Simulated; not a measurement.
# Cl2Sr3O5Co2, LDA +U: a self-consistent calculation at fixed positions

Program: an electronic-structure code (development build), plane waves with its own PAW datasets. The cell matches entry 1525986 of the Crystallography Open Database, at 1.039 times its volume per atom.

## Input

Lengths are in Å, energies in eV and positions fractional. Keys for the starting density, mixing and convergence are left out.

```yaml
crystal:
  lattice:
    - [-1.97001943, 1.97001943, 12.08919288]
    - [1.97001943, -1.97001943, 12.08919288]
    - [1.97001943, 1.97001943, -12.08919288]
  symmetry: { detect: false, time_reversal: true }
  atoms:
    - { symbol: Cl, position: [0.29297, 0.29297, 0.0] }
    - { symbol: Cl, position: [0.70703, 0.70703, 0.0] }
    - { symbol: Sr, position: [0.15625, 0.15625, 0.0] }
    - { symbol: Sr, position: [0.84375, 0.84375, 0.0] }
    - { symbol: Sr, position: [0.0, 0.0, 0.0] }
    - { symbol: O, position: [0.5, 0.5, 0.0] }
    - { symbol: O, position: [0.08984, 0.58984, 0.5] }
    - { symbol: O, position: [0.58984, 0.08984, 0.5] }
    - { symbol: O, position: [0.91016, 0.41016, 0.5] }
    - { symbol: O, position: [0.41016, 0.91016, 0.5] }
    - { symbol: Co, position: [0.41992, 0.41992, 0.0], spin: 3.0 }
    - { symbol: Co, position: [0.58008, 0.58008, 0.0], spin: 3.0 }
kpoints:
  mp_grid: { grid: [5, 5, 6], shift: [0.0, 0.0, 0.5] }
magnetization:
  spin_polarized: true
scf:
  occupations: { method: fermi_dirac }
  lower_state_search: standard
hamiltonian:
  pseudopotentials: { kind: paw }
  xc: lda
  hubbard: { projectors: atomic, sites: [{ species: Co, l: d, u_eff: 2.81 }] }
basis:
  ecutwfc: 420
```

## Result

- Free energy: -25331.0868 eV per cell, -2110.9239 eV per atom (its zero depends on the PAW datasets)
- Energy extrapolated to zero smearing: -25331.0334 eV per cell
- Valence electrons: 108
- k-points at the start of the run: 75
- Spin: collinear
- Total spin moment of the cell: about 0.0 μB

Electrons near each atom are the smooth valence density's integral over a sphere (radii in Å: Cl 1.28, Sr 1.40, O 0.95, Co 1.39). The spheres may overlap, only waves up to 11 Å⁻¹ are summed, and the values aren't ionic charges. The spin moments are the program's own, from other spheres that don't overlap.

| Atom | Electrons | Spin moment, μB |
|---|---|---|
| Cl 1 | 6.21 | -0.02 |
| Cl 2 | 6.21 | 0.02 |
| Sr 3 | 8.08 | 0.00 |
| Sr 4 | 8.08 | 0.00 |
| Sr 5 | 7.97 | 0.00 |
| O 6 | 5.60 | 0.00 |
| O 7 | 5.61 | 0.14 |
| O 8 | 5.61 | 0.14 |
| O 9 | 5.61 | -0.14 |
| O 10 | 5.61 | -0.14 |
| Co 11 | 16.97 | -2.29 |
| Co 12 | 16.97 | 2.29 |

Long-wave Fourier components of the smooth valence density, as its integral over the cell times exp(-iG·r), in electrons:

| h k l | d, Å | Re | Im |
|---|---|---|---|
| 1 1 -1 | 12.089 | 24.4 | 0.00 |
| 2 2 -2 | 6.045 | -19.6 | 0.00 |
| 3 3 -3 | 4.030 | -24.6 | 0.00 |
| 0 1 0 | 3.889 | -19.1 | 0.00 |
| 0 1 -1 | 3.889 | -19.1 | 0.00 |
| 1 0 0 | 3.889 | -19.1 | 0.00 |
| 1 0 -1 | 3.889 | -19.1 | 0.00 |
| 1 2 -2 | 3.540 | -5.69 | 0.00 |
| 1 2 -1 | 3.540 | -5.69 | 0.00 |
| 2 1 -1 | 3.540 | -5.69 | 0.00 |
| 2 1 -2 | 3.540 | -5.69 | 0.00 |
| 2 3 -3 | 3.054 | 15.1 | 0.00 |
| 2 3 -2 | 3.054 | 15.1 | 0.00 |
| 3 2 -3 | 3.054 | 15.1 | 0.00 |

This state isn't known to be the ground state.
